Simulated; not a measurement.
# C4NH11, r2SCAN: a self-consistent calculation at fixed positions

Program: an electronic-structure code (development build), plane waves with its own PAW datasets. The system is an isolated atom, molecule or cluster in a periodic box.

## Input

Lengths are in Å, energies in eV and positions fractional. Keys for the starting density, mixing and convergence are left out.

```yaml
crystal:
  lattice:
    - [16.03007, 0.0, 0.0]
    - [0.0, 15.112532, 0.0]
    - [0.0, 0.0, 13.676783]
  atoms:
    - { symbol: C, position: [0.470377912, 0.467790806, 0.479824329] }
    - { symbol: "N", position: [0.537141618, 0.475262314, 0.550279083] }
    - { symbol: C, position: [0.377688905, 0.434824696, 0.533315088] }
    - { symbol: C, position: [0.611527866, 0.503421389, 0.495992669] }
    - { symbol: C, position: [0.583602453, 0.612869539, 0.469304] }
    - { symbol: H, position: [0.451143864, 0.529354949, 0.445357975] }
    - { symbol: H, position: [0.480175223, 0.431302939, 0.426124584] }
    - { symbol: H, position: [0.524523218, 0.519208868, 0.600229475] }
    - { symbol: H, position: [0.378064172, 0.465698046, 0.602421223] }
    - { symbol: H, position: [0.339212394, 0.452339711, 0.497436274] }
    - { symbol: H, position: [0.383717775, 0.359807246, 0.537716628] }
    - { symbol: H, position: [0.660787606, 0.499106344, 0.535023362] }
    - { symbol: H, position: [0.612384641, 0.467190111, 0.432311527] }
    - { symbol: H, position: [0.563650398, 0.609137987, 0.397578777] }
    - { symbol: H, position: [0.652109702, 0.632217748, 0.458294558] }
    - { symbol: H, position: [0.564139502, 0.640192754, 0.517925574] }
kpoints:
  mp_grid: { grid: [1, 1, 1], shift: [0.0, 0.0, 0.0] }
magnetization:
  spin_polarized: false
scf:
  occupations: { method: fermi_dirac, width: 0.0527 }
  lower_state_search: "off"
hamiltonian:
  pseudopotentials: { kind: paw }
  xc: r2scan
basis:
  ecutwfc: 500
```

## Result

- Free energy: -1562.8162 eV per cell, -97.6760 eV per atom (its zero depends on the PAW datasets)
- Energy extrapolated to zero smearing: -1562.8162 eV per cell
- Valence electrons: 32
- k-points at the start of the run: 1
- Spin: not polarised

Electrons near each atom are the smooth valence density's integral over a sphere (radii in Å: C 1.06, N 1.02, H 0.66). The spheres may overlap, only waves up to 11 Å⁻¹ are summed, and the values aren't ionic charges.

| Atom | Electrons |
|---|---|
| C 1 | 4.76 |
| N 2 | 5.57 |
| C 3 | 4.72 |
| C 4 | 4.73 |
| C 5 | 4.72 |
| H 6 | 0.91 |
| H 7 | 1.12 |
| H 8 | 1.06 |
| H 9 | 0.92 |
| H 10 | 1.29 |
| H 11 | 0.82 |
| H 12 | 1.08 |
| H 13 | 0.97 |
| H 14 | 0.95 |
| H 15 | 0.82 |
| H 16 | 1.26 |

Long-wave Fourier components of the smooth valence density, as its integral over the cell times exp(-iG·r), in electrons:

| h k l | d, Å | Re | Im |
|---|---|---|---|
| 1 0 0 | 16.030 | -26.4 | 2.79 |
| 0 1 0 | 15.113 | -28.5 | -0.02 |
| 0 0 1 | 13.677 | -29.9 | 0.73 |
| 1 1 0 | 10.996 | 19.3 | -2.38 |
| 1 -1 0 | 10.996 | 27.8 | -2.18 |
| 1 0 1 | 10.405 | 26.0 | -3.19 |
| 1 0 -1 | 10.405 | 23.3 | -2.15 |
| 0 1 1 | 10.141 | 28.2 | -0.92 |
| 0 1 -1 | 10.141 | 25.1 | 0.98 |
| 1 1 1 | 8.570 | -20.2 | 3.11 |
| 1 1 -1 | 8.570 | -15.8 | 1.45 |
| 1 -1 1 | 8.570 | -25.8 | 2.71 |
| 1 -1 -1 | 8.570 | -26.2 | 1.51 |
| 2 0 0 | 8.015 | 13.3 | -4.78 |

This state isn't known to be the ground state.
